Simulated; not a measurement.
# SrPdSi3, a composed functional: a self-consistent calculation at fixed positions

Program: an electronic-structure code (development build), plane waves with its own PAW datasets. The cell is a slab in vacuum. It was generated, and needn't be a real material.

## Input

Lengths are in Å, energies in eV and positions fractional. Keys for the starting density, mixing and convergence are left out.

```yaml
crystal:
  lattice:
    - [5.880873, 0.0, 0.0]
    - [-0.009234, 6.033618, 0.0]
    - [0.0, 0.0, 13.734511]
  atoms:
    - { symbol: Sr, position: [0.904272, 0.293256, 0.095834] }
    - { symbol: Pd, position: [0.643087, 0.810903, 0.065001] }
    - { symbol: Si, position: [0.345769, 0.055727, 0.095927] }
    - { symbol: Si, position: [0.356701, 0.531813, 0.104663] }
    - { symbol: Si, position: [0.996095, 0.779841, 0.142783] }
kpoints:
  mp_grid: { grid: [3, 3, 1], shift: [0.5, 0.0, 0.0] }
magnetization:
  spin_polarized: true
scf:
  occupations: { method: fermi_dirac }
hamiltonian:
  pseudopotentials: { kind: paw }
  xc: { exchange: pbe, correlation: none }
basis:
  ecutwfc: 420
```

## Result

- Free energy: -12261.2635 eV per cell, -2452.2527 eV per atom (its zero depends on the PAW datasets)
- Energy extrapolated to zero smearing: -12261.2007 eV per cell
- Valence electrons: 40
- k-points at the start of the run: 5
- Spin: collinear, with every site's spin moment under 0.01 μB

Electrons near each atom are the smooth valence density's integral over a sphere (radii in Å: Sr 1.40, Pd 1.40, Si 1.40). The spheres may overlap, only waves up to 11 Å⁻¹ are summed, and the values aren't ionic charges.

| Atom | Electrons |
|---|---|
| Sr 1 | 8.03 |
| Pd 2 | 17.38 |
| Si 3 | 3.10 |
| Si 4 | 3.03 |
| Si 5 | 3.15 |

Long-wave Fourier components of the smooth valence density, as its integral over the cell times exp(-iG·r), in electrons:

| h k l | d, Å | Re | Im |
|---|---|---|---|
| 0 0 1 | 13.735 | 32.4 | -19.7 |
| 0 0 2 | 6.867 | 15.4 | -28.7 |
| 0 1 0 | 6.034 | 4.39 | 10.0 |
| 1 0 0 | 5.881 | -4.21 | 12.1 |
| 0 1 1 | 5.524 | 7.75 | 7.44 |
| 0 1 -1 | 5.524 | 0.40 | 10.3 |
| 1 0 1 | 5.406 | -0.17 | 11.3 |
| 1 0 -1 | 5.406 | -9.48 | 10.9 |
| 0 0 3 | 4.578 | -0.12 | -25.9 |
| 0 1 2 | 4.533 | 9.00 | 3.79 |
| 0 1 -2 | 4.533 | -2.54 | 8.93 |
| 1 0 2 | 4.467 | 2.97 | 9.88 |
| 1 0 -2 | 4.467 | -14.1 | 6.29 |
| 1 -1 0 | 4.215 | 3.23 | 14.2 |

This state isn't known to be the ground state.
